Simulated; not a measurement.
# Si2, r2SCAN: a self-consistent calculation at fixed positions

Program: an electronic-structure code (development build), plane waves with its own PAW datasets. The cell is a known structure type with other elements put in, at an estimated volume. It was generated, and needn't be a real material.

## Input

Lengths are in Å, energies in eV and positions fractional. Keys for the starting density, mixing and convergence are left out.

```yaml
crystal:
  lattice:
    - [0.0, 2.738055, 2.738055]
    - [2.738055, 0.0, 2.738055]
    - [2.738055, 2.738055, 0.0]
  atoms:
    - { symbol: Si, position: [0.0, 0.0, 0.0] }
    - { symbol: Si, position: [0.25, 0.25, 0.25] }
kpoints:
  mp_grid: { grid: [6, 6, 6], shift: [0.0, 0.0, 0.0] }
magnetization:
  spin_polarized: false
scf:
  occupations: { method: methfessel_paxton, width: 0.1275 }
  lower_state_search: "off"
hamiltonian:
  pseudopotentials: { kind: paw }
  xc: r2scan
basis:
  ecutwfc: 500
```

## Result

- Free energy: -1278.1083 eV per cell, -639.0542 eV per atom (its zero depends on the PAW datasets)
- Energy extrapolated to zero smearing: -1278.1083 eV per cell
- Valence electrons: 8
- k-points at the start of the run: 16
- Spin: not polarised

Electrons near each atom are the smooth valence density's integral over a sphere (radii in Å: Si 1.40). The spheres may overlap, only waves up to 11 Å⁻¹ are summed, and the values aren't ionic charges.

| Atom | Electrons |
|---|---|
| Si 1 | 3.53 |
| Si 2 | 3.53 |

Long-wave Fourier components of the smooth valence density, as its integral over the cell times exp(-iG·r), in electrons:

| h k l | d, Å | Re | Im |
|---|---|---|---|
| 0 0 1 | 3.162 | 1.27 | -1.27 |
| 0 1 0 | 3.162 | 1.27 | -1.27 |
| 1 0 0 | 3.162 | 1.27 | -1.27 |
| 1 1 1 | 3.162 | 1.27 | 1.27 |
| 1 2 1 | 1.936 | -0.08 | 0.00 |
| 2 1 1 | 1.936 | -0.08 | 0.00 |
| 0 1 -1 | 1.936 | -0.08 | 0.00 |
| 1 0 -1 | 1.936 | -0.08 | 0.00 |
| 1 1 2 | 1.936 | -0.08 | 0.00 |
| 1 -1 0 | 1.936 | -0.08 | 0.00 |
| 0 1 2 | 1.651 | -0.26 | -0.26 |
| 0 2 1 | 1.651 | -0.26 | -0.26 |
| 1 0 2 | 1.651 | -0.26 | -0.26 |
| 1 1 -1 | 1.651 | -0.26 | 0.26 |

This state isn't known to be the ground state.
